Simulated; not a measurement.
# Ir, PBEsol with spin-orbit coupling: a self-consistent calculation at fixed positions

Program: an electronic-structure code (development build), plane waves with its own PAW datasets. The cell matches entry 1534947 of the Crystallography Open Database, at 1.004 times its volume per atom.

## Input

Lengths are in Å, energies in eV and positions fractional. Keys for the starting density, mixing and convergence are left out.

```yaml
crystal:
  lattice:
    - [0.0, 1.95273724, 1.95273724]
    - [1.95273724, 0.0, 1.95273724]
    - [1.95273724, 1.95273724, 0.0]
  atoms:
    - { symbol: Ir, position: [0.0, 0.0, 0.0], spin: 1, spin_axis: [0.70711, 0.70711, 0.0] }
kpoints:
  mp_grid: { grid: [8, 8, 8], shift: [0.0, 0.0, 0.0] }
magnetization:
  noncollinear: true
  spin_orbit: true
scf:
  occupations: { method: fermi_dirac }
hamiltonian:
  pseudopotentials: { kind: paw_fr }
  xc: pbesol
basis:
  ecutwfc: 420
```

## Result

- Free energy: -11830.1977 eV per cell, -11830.1977 eV per atom (its zero depends on the PAW datasets)
- Energy extrapolated to zero smearing: -11830.1690 eV per cell
- Valence electrons: 17
- k-points at the start of the run: 95
- Spin: spinor wavefunctions, with every site's spin moment under 0.01 μB

Electrons near each atom are the smooth valence density's integral over a sphere (radii in Å: Ir 1.40). The spheres may overlap, only waves up to 11 Å⁻¹ are summed, and the values aren't ionic charges.

| Atom | Electrons |
|---|---|
| Ir 1 | 16.05 |

Long-wave Fourier components of the smooth valence density, as its integral over the cell times exp(-iG·r), in electrons:

| h k l | d, Å | Re | Im |
|---|---|---|---|
| 0 1 0 | 2.255 | 6.89 | 0.00 |
| 1 0 0 | 2.255 | 6.89 | 0.00 |
| 0 0 1 | 2.255 | 6.89 | 0.00 |
| 1 1 1 | 2.255 | 6.89 | 0.00 |
| 1 1 0 | 1.953 | 5.41 | 0.00 |
| 0 1 1 | 1.953 | 5.41 | 0.00 |
| 1 0 1 | 1.953 | 5.41 | 0.00 |
| 0 1 -1 | 1.381 | 2.22 | 0.00 |
| 1 0 -1 | 1.381 | 2.22 | 0.00 |
| 1 2 1 | 1.381 | 2.22 | 0.00 |
| 1 -1 0 | 1.381 | 2.22 | 0.00 |
| 2 1 1 | 1.381 | 2.22 | 0.00 |
| 1 1 2 | 1.381 | 2.22 | 0.00 |
| 0 2 1 | 1.177 | 1.12 | 0.00 |

This state isn't known to be the ground state.
